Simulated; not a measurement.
# S4Tl3Ta, Hartree-Fock: a self-consistent calculation at fixed positions

Program: an electronic-structure code (development build), plane waves with its own PAW datasets. The cell is strained, with displaced atoms. It was generated, and needn't be a real material.

## Input

Lengths are in Å, energies in eV and positions fractional. Keys for the starting density, mixing and convergence are left out.

```yaml
crystal:
  lattice:
    - [-3.732488, 3.677059, 3.574108]
    - [3.760992, -3.920066, 3.84562]
    - [3.624273, 3.811851, -3.817115]
  atoms:
    - { symbol: S, position: [0.401678, 0.38615, 0.402844] }
    - { symbol: S, position: [0.645548, 0.002958, 0.011831] }
    - { symbol: S, position: [0.029478, 0.035838, 0.683331] }
    - { symbol: S, position: [0.995203, 0.620924, 0.995946] }
    - { symbol: Tl, position: [0.038541, 0.513552, 0.49252] }
    - { symbol: Tl, position: [0.477758, 0.98986, 0.505965] }
    - { symbol: Tl, position: [0.546326, 0.520765, 0.026752] }
    - { symbol: Ta, position: [0.037295, 0.004211, 0.024659] }
kpoints:
  mp_grid: { grid: [2, 2, 2], shift: [0, 0, 0] }
magnetization:
  spin_polarized: false
scf:
  occupations: { method: fermi_dirac }
hamiltonian:
  pseudopotentials: { kind: paw }
  xc: hf
basis:
  ecutwfc: 420
```

## Result

The hybrid ran on the mesh above. Its free energy and density were then corrected to a 4×4×4 mesh, by adding the change that a PBE run showed between the two meshes.

- Free energy: -47295.2239 eV per cell, -5911.9030 eV per atom (its zero depends on the PAW datasets)
- Valence electrons: 76
- k-points at the start of the run: 8
- Spin: not polarised

Electrons near each atom are the smooth valence density's integral over a sphere (radii in Å: S 1.32, Tl 1.40, Ta 1.40). The spheres may overlap, only waves up to 11 Å⁻¹ are summed, and the values aren't ionic charges.

| Atom | Electrons |
|---|---|
| S 1 | 5.44 |
| S 2 | 5.37 |
| S 3 | 5.46 |
| S 4 | 5.44 |
| Tl 5 | 11.19 |
| Tl 6 | 11.18 |
| Tl 7 | 11.20 |
| Ta 8 | 10.94 |

Long-wave Fourier components of the smooth valence density, as the integral over the cell of the density times exp(-iG·r), in electrons:

| h k l | d, Å | Re | Im |
|---|---|---|---|
| 0 1 -1 | 5.441 | 2.76 | -1.28 |
| 1 -1 0 | 5.330 | 2.55 | -2.75 |
| 0 1 0 | 5.246 | 1.99 | 1.63 |
| 1 0 -1 | 5.213 | 3.45 | 4.81 |
| 0 0 1 | 5.179 | 2.97 | -1.93 |
| 1 0 0 | 5.099 | 2.11 | -2.87 |
| 1 -1 1 | 3.737 | 22.9 | -4.23 |
| 1 1 -1 | 3.704 | 21.5 | -3.60 |
| 1 -1 -1 | 3.691 | 23.6 | -1.79 |
| 1 -2 1 | 3.144 | -1.58 | 6.25 |
| 0 2 -1 | 3.117 | -1.70 | -6.46 |
| 1 -2 0 | 3.092 | -1.78 | 6.41 |
| 0 1 -2 | 3.075 | -3.85 | 8.82 |
| 1 1 -2 | 3.072 | -1.98 | 7.67 |

This state isn't known to be the ground state.
